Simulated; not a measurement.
# Pd3Cr3As3, r2SCAN: a self-consistent calculation at fixed positions

Program: an electronic-structure code (development build), plane waves with its own PAW datasets. The cell is a known structure type with other elements put in, then strained and with its atoms displaced. It was generated, and needn't be a real material.

## Input

Lengths are in Å, energies in eV and positions fractional. Keys for the starting density, mixing and convergence are left out.

```yaml
crystal:
  lattice:
    - [6.575747, -0.017746, -0.004942]
    - [-3.303242, 5.645282, 0.093793]
    - [-0.002878, 0.061413, 3.753455]
  atoms:
    - { symbol: Pd, position: [0.246591, 0.002345, 0.991632] }
    - { symbol: Pd, position: [0.739243, 0.734423, 0.991863] }
    - { symbol: Pd, position: [0.99818, 0.29595, 0.969007] }
    - { symbol: Cr, position: [0.580477, 0.018465, 0.505637] }
    - { symbol: Cr, position: [0.431235, 0.427593, 0.500986] }
    - { symbol: Cr, position: [0.99535, 0.607574, 0.482082] }
    - { symbol: As, position: [0.990897, 0.001799, 0.515798] }
    - { symbol: As, position: [0.312354, 0.632231, 0.957949] }
    - { symbol: As, position: [0.687046, 0.338657, 0.962004] }
kpoints:
  mp_grid: { grid: [3, 3, 5], shift: [0.0, 0.0, 0.0] }
magnetization:
  spin_polarized: false
scf:
  occupations: { method: tetrahedron }
  lower_state_search: "off"
hamiltonian:
  pseudopotentials: { kind: paw }
  xc: r2scan
basis:
  ecutwfc: 500
```

## Result

- Free energy: -45695.4291 eV per cell, -5077.2699 eV per atom (its zero depends on the PAW datasets)
- Valence electrons: 141
- k-points at the start of the run: 23
- Spin: not polarised

Electrons near each atom are the smooth valence density's integral over a sphere (radii in Å: Pd 1.40, Cr 1.40, As 1.40). The spheres may overlap, only waves up to 11 Å⁻¹ are summed, and the values aren't ionic charges.

| Atom | Electrons |
|---|---|
| Pd 1 | 17.47 |
| Pd 2 | 17.59 |
| Pd 3 | 17.92 |
| Cr 4 | 13.05 |
| Cr 5 | 13.11 |
| Cr 6 | 13.21 |
| As 7 | 14.41 |
| As 8 | 14.65 |
| As 9 | 14.65 |

Long-wave Fourier components of the smooth valence density, as its integral over the cell times exp(-iG·r), in electrons:

| h k l | d, Å | Re | Im |
|---|---|---|---|
| 1 -1 0 | 5.693 | 3.13 | -2.73 |
| 1 0 0 | 5.666 | 8.45 | 2.04 |
| 0 1 0 | 5.634 | -1.36 | -0.36 |
| 0 0 1 | 3.752 | 19.1 | 10.1 |
| 2 -1 0 | 3.288 | 4.48 | 4.78 |
| 1 -2 0 | 3.269 | 3.49 | -17.8 |
| 1 1 0 | 3.254 | 5.70 | -4.66 |
| 0 1 1 | 3.171 | -5.82 | -2.28 |
| 1 -1 -1 | 3.159 | -1.86 | 2.86 |
| 1 0 1 | 3.150 | 0.97 | -1.48 |
| 1 -1 1 | 3.108 | -7.70 | 0.77 |
| 1 0 -1 | 3.107 | 0.82 | -1.26 |
| 0 1 -1 | 3.077 | -10.7 | -0.12 |
| 2 -2 0 | 2.846 | 7.87 | -2.63 |

This state isn't known to be the ground state.
